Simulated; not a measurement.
# Ca2O6Si2, HSE06: a self-consistent calculation at fixed positions

Program: an electronic-structure code (development build), plane waves with its own PAW datasets. The cell is a known structure type with other elements put in, then strained and with its atoms displaced. It was generated, and needn't be a real material.

## Input

Lengths are in Å, energies in eV and positions fractional. Keys for the starting density, mixing and convergence are left out.

```yaml
crystal:
  lattice:
    - [-0.086371, 3.75926, 3.686894]
    - [3.872187, -0.08502, 3.685543]
    - [3.893335, 3.779058, -0.106169]
  atoms:
    - { symbol: Ca, position: [0.014222, 0.994511, 0.999841] }
    - { symbol: O, position: [0.01282, 0.935391, 0.512471] }
    - { symbol: O, position: [0.479542, 0.524611, 0.002006] }
    - { symbol: O, position: [0.471776, 0.036455, 0.054193] }
    - { symbol: O, position: [0.971982, 0.522303, 0.515781] }
    - { symbol: O, position: [0.499027, 0.055052, 0.505459] }
    - { symbol: O, position: [0.005473, 0.492478, 0.98984] }
    - { symbol: Ca, position: [0.45733, 0.457383, 0.530715] }
    - { symbol: Si, position: [0.291239, 0.188776, 0.24182] }
    - { symbol: Si, position: [0.805179, 0.757137, 0.738888] }
kpoints:
  mp_grid: { grid: [2, 2, 2], shift: [0, 0, 0] }
magnetization:
  spin_polarized: false
scf:
  occupations: { method: fermi_dirac }
hamiltonian:
  pseudopotentials: { kind: paw }
  xc: hse06
basis:
  ecutwfc: 420
```

## Result

The hybrid ran on the mesh above. Its free energy and density were then corrected to a 4×4×4 mesh, by adding the change that a PBE run showed between the two meshes.

- Free energy: -8317.1737 eV per cell, -831.7174 eV per atom (its zero depends on the PAW datasets)
- Valence electrons: 64
- k-points at the start of the run: 8
- Spin: not polarised

Electrons near each atom are the smooth valence density's integral over a sphere (radii in Å: Ca 1.40, O 0.95, Si 1.40). The spheres may overlap, only waves up to 11 Å⁻¹ are summed, and the values aren't ionic charges.

| Atom | Electrons |
|---|---|
| Ca 1 | 8.33 |
| O 2 | 6.02 |
| O 3 | 5.69 |
| O 4 | 6.11 |
| O 5 | 5.74 |
| O 6 | 5.78 |
| O 7 | 5.80 |
| Ca 8 | 8.54 |
| Si 9 | 6.34 |
| Si 10 | 6.13 |

Long-wave Fourier components of the smooth valence density, as its integral over the cell times exp(-iG·r), in electrons:

| h k l | d, Å | Re | Im |
|---|---|---|---|
| 0 0 1 | 4.473 | -0.20 | 1.03 |
| 0 1 0 | 4.439 | -0.03 | -1.10 |
| 1 0 0 | 4.437 | 0.34 | -4.00 |
| 1 1 1 | 4.308 | -0.06 | -4.94 |
| 0 1 1 | 3.924 | -0.06 | -3.58 |
| 1 0 1 | 3.810 | 0.25 | 1.33 |
| 1 1 0 | 3.737 | -0.73 | 6.66 |
| 1 -1 0 | 2.758 | 2.88 | -6.50 |
| 1 0 -1 | 2.746 | 2.93 | -3.06 |
| 1 1 2 | 2.710 | 4.23 | 5.75 |
| 0 1 -1 | 2.706 | 3.07 | 2.91 |
| 1 2 1 | 2.669 | 2.40 | 2.32 |
| 2 1 1 | 2.631 | 1.87 | 1.49 |
| 1 -1 -1 | 2.373 | 0.58 | 1.84 |

This state isn't known to be the ground state.
